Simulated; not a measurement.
# Mg2Sb2Sr, r2SCAN: a self-consistent calculation at fixed positions

Program: an electronic-structure code (development build), plane waves with its own PAW datasets. The cell is strained, with displaced atoms. It was generated, and needn't be a real material.

## Input

Lengths are in Å, energies in eV and positions fractional. Keys for the starting density, mixing and convergence are left out.

```yaml
crystal:
  lattice:
    - [4.721802, -0.003923, 0.011378]
    - [-2.364298, 4.026974, 0.0057]
    - [0.018956, 0.02191, 7.863811]
  atoms:
    - { symbol: Mg, position: [0.29148, 0.591645, 0.658591] }
    - { symbol: Mg, position: [0.616268, 0.330587, 0.411914] }
    - { symbol: Sb, position: [0.324836, 0.6727, 0.248786] }
    - { symbol: Sb, position: [0.568308, 0.251172, 0.742312] }
    - { symbol: Sr, position: [0.956018, 0.979523, 0.015025] }
kpoints:
  mp_grid: { grid: [5, 5, 3], shift: [0.5, 0.5, 0.0] }
magnetization:
  spin_polarized: false
scf:
  occupations: { method: fermi_dirac }
  lower_state_search: "off"
hamiltonian:
  pseudopotentials: { kind: paw }
  xc: r2scan
basis:
  ecutwfc: 500
```

## Result

- Free energy: -20410.1987 eV per cell, -4082.0397 eV per atom (its zero depends on the PAW datasets)
- Energy extrapolated to zero smearing: -20410.1986 eV per cell
- Valence electrons: 60
- k-points at the start of the run: 38
- Spin: not polarised

Electrons near each atom are the smooth valence density's integral over a sphere (radii in Å: Mg 1.40, Sb 1.40, Sr 1.40). The spheres may overlap, only waves up to 11 Å⁻¹ are summed, and the values aren't ionic charges.

| Atom | Electrons |
|---|---|
| Mg 1 | 8.92 |
| Mg 2 | 8.89 |
| Sb 3 | 13.26 |
| Sb 4 | 13.40 |
| Sr 5 | 8.01 |

Long-wave Fourier components of the smooth valence density, as the integral over the cell of the density times exp(-iG·r), in electrons:

| h k l | d, Å | Re | Im |
|---|---|---|---|
| 0 0 1 | 7.864 | -4.93 | 2.00 |
| 1 -1 0 | 4.076 | -9.07 | -0.37 |
| 1 0 0 | 4.070 | -17.2 | -5.98 |
| 0 1 0 | 4.025 | -9.63 | -3.13 |
| 0 0 2 | 3.932 | -15.6 | -2.50 |
| 1 0 1 | 3.625 | 7.18 | -2.99 |
| 1 -1 1 | 3.621 | 16.4 | 3.85 |
| 1 -1 -1 | 3.617 | 0.39 | 3.61 |
| 1 0 -1 | 3.604 | 16.1 | 4.79 |
| 0 1 1 | 3.591 | 24.5 | 5.47 |
| 0 1 -1 | 3.575 | -0.43 | 3.90 |
| 1 0 2 | 2.838 | 4.30 | 7.06 |
| 1 -1 2 | 2.832 | 24.1 | -4.05 |
| 1 -1 -2 | 2.828 | 1.25 | -4.48 |

This state isn't known to be the ground state.
